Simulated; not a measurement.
# Ge2Zn2Na4, r2SCAN with spin-orbit coupling: a self-consistent calculation at fixed positions

Program: an electronic-structure code (development build), plane waves with its own PAW datasets. The cell matches entry 2212047 of the Crystallography Open Database, at 0.987 times its volume per atom.

## Input

Lengths are in Å, energies in eV and positions fractional. Keys for the starting density, mixing and convergence are left out.

```yaml
crystal:
  lattice:
    - [4.575565, 3.693324, 0.0]
    - [4.575565, -3.693324, 0.0]
    - [0.0, 0.0, -5.475626]
  atoms:
    - { symbol: Ge, position: [0.76858, 0.23142, 0.75] }
    - { symbol: Ge, position: [0.23142, 0.76858, 0.25] }
    - { symbol: Zn, position: [0.5, 0.5, 0.0] }
    - { symbol: Zn, position: [0.5, 0.5, 0.5] }
    - { symbol: Na, position: [0.31534, 0.03424, 0.75] }
    - { symbol: Na, position: [0.68466, 0.96576, 0.25] }
    - { symbol: Na, position: [0.03424, 0.31534, 0.25] }
    - { symbol: Na, position: [0.96576, 0.68466, 0.75] }
kpoints:
  mp_grid: { grid: [3, 3, 4], shift: [0.0, 0.0, 0.0] }
magnetization:
  noncollinear: true
  spin_orbit: true
scf:
  occupations: { method: fermi_dirac }
hamiltonian:
  pseudopotentials: { kind: paw_fr }
  xc: r2scan
basis:
  ecutwfc: 500
```

## Result

- Free energy: -21203.0576 eV per cell, -2650.3822 eV per atom (its zero depends on the PAW datasets)
- Energy extrapolated to zero smearing: -21203.0416 eV per cell
- Valence electrons: 88
- k-points at the start of the run: 12
- Spin: spinor wavefunctions, with every site's spin moment under 0.01 μB

Electrons near each atom are the smooth valence density's integral over a sphere (radii in Å: Ge 1.40, Zn 1.40, Na 1.40). The spheres may overlap, only waves up to 11 Å⁻¹ are summed, and the values aren't ionic charges.

| Atom | Electrons |
|---|---|
| Ge 1 | 12.98 |
| Ge 2 | 12.98 |
| Zn 3 | 11.31 |
| Zn 4 | 11.31 |
| Na 5 | 8.24 |
| Na 6 | 8.24 |
| Na 7 | 8.24 |
| Na 8 | 8.24 |

Long-wave Fourier components of the smooth valence density, as its integral over the cell times exp(-iG·r), in electrons:

| h k l | d, Å | Re | Im |
|---|---|---|---|
| 0 1 0 | 5.748 | -9.22 | 0.00 |
| 1 0 0 | 5.748 | -9.22 | 0.00 |
| 1 1 0 | 4.576 | 26.0 | 0.00 |
| 0 1 1 | 3.965 | 12.0 | 0.00 |
| 0 1 -1 | 3.965 | -12.0 | 0.00 |
| 1 0 1 | 3.965 | -12.0 | 0.00 |
| 1 0 -1 | 3.965 | 12.0 | 0.00 |
| 1 -1 0 | 3.693 | -8.20 | 0.00 |
| 1 -1 1 | 3.062 | 21.8 | 0.00 |
| 1 -1 -1 | 3.062 | -21.8 | 0.00 |
| 0 2 0 | 2.874 | 1.15 | 0.00 |
| 2 0 0 | 2.874 | 1.15 | 0.00 |
| 1 2 0 | 2.819 | -30.3 | 0.00 |
| 2 1 0 | 2.819 | -30.3 | 0.00 |

This state isn't known to be the ground state.
